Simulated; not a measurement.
# Ge2H6Rb4, r2SCAN: a self-consistent calculation at fixed positions

Program: an electronic-structure code (development build), plane waves with its own PAW datasets. The cell is a known structure type with other elements put in, at an estimated volume. It was generated, and needn't be a real material.

## Input

Lengths are in Å, energies in eV and positions fractional. Keys for the starting density, mixing and convergence are left out.

```yaml
crystal:
  lattice:
    - [5.063694, 0.0, 0.0]
    - [0.0, 6.03159, 0.0]
    - [0.0, 0.0, 8.092193]
  atoms:
    - { symbol: Ge, position: [0.25, 0.5, 0.57444] }
    - { symbol: Ge, position: [0.75, 0.5, 0.42556] }
    - { symbol: H, position: [0.25, 0.20949, 0.78478] }
    - { symbol: H, position: [0.25, 0.79051, 0.78478] }
    - { symbol: H, position: [0.75, 0.79051, 0.21522] }
    - { symbol: H, position: [0.75, 0.20949, 0.21522] }
    - { symbol: H, position: [0.0, 0.0, 0.0] }
    - { symbol: H, position: [0.5, 0.0, 0.0] }
    - { symbol: Rb, position: [0.25, 0.0, 0.3741] }
    - { symbol: Rb, position: [0.75, 0.0, 0.6259] }
    - { symbol: Rb, position: [0.25, 0.5, 0.1328] }
    - { symbol: Rb, position: [0.75, 0.5, 0.8672] }
kpoints:
  mp_grid: { grid: [4, 3, 3], shift: [0.0, 0.0, 0.5] }
magnetization:
  spin_polarized: false
scf:
  occupations: { method: gaussian, width: 0.0226 }
  lower_state_search: "off"
hamiltonian:
  pseudopotentials: { kind: paw }
  xc: r2scan
basis:
  ecutwfc: 500
```

## Result

- Free energy: -21807.0690 eV per cell, -1817.2557 eV per atom (its zero depends on the PAW datasets)
- Energy extrapolated to zero smearing: -21807.0666 eV per cell
- Valence electrons: 70
- k-points at the start of the run: 12
- Spin: not polarised

Electrons near each atom are the smooth valence density's integral over a sphere (radii in Å: Ge 1.40, H 0.66, Rb 1.40). The spheres may overlap, only waves up to 11 Å⁻¹ are summed, and the values aren't ionic charges.

| Atom | Electrons |
|---|---|
| Ge 1 | 12.65 |
| Ge 2 | 12.65 |
| H 3 | 0.52 |
| H 4 | 0.52 |
| H 5 | 0.52 |
| H 6 | 0.52 |
| H 7 | 0.50 |
| H 8 | 0.50 |
| Rb 9 | 7.47 |
| Rb 10 | 7.47 |
| Rb 11 | 7.46 |
| Rb 12 | 7.46 |

Long-wave Fourier components of the smooth valence density, as its integral over the cell times exp(-iG·r), in electrons:

| h k l | d, Å | Re | Im |
|---|---|---|---|
| 0 0 1 | 8.092 | -21.0 | 0.00 |
| 0 1 0 | 6.032 | -22.1 | 0.00 |
| 0 1 1 | 4.836 | 6.12 | 0.00 |
| 0 1 -1 | 4.836 | 6.12 | 0.00 |
| 1 0 1 | 4.293 | -3.09 | 0.00 |
| 1 0 -1 | 4.293 | 3.09 | 0.00 |
| 0 0 2 | 4.046 | 10.8 | 0.00 |
| 1 1 1 | 3.497 | -8.36 | 0.00 |
| 1 1 -1 | 3.497 | 8.36 | 0.00 |
| 1 -1 1 | 3.497 | -8.36 | 0.00 |
| 1 -1 -1 | 3.497 | 8.36 | 0.00 |
| 0 1 2 | 3.360 | -10.5 | 0.00 |
| 0 1 -2 | 3.360 | -10.5 | 0.00 |
| 1 0 2 | 3.161 | -14.7 | 0.00 |

This state isn't known to be the ground state.
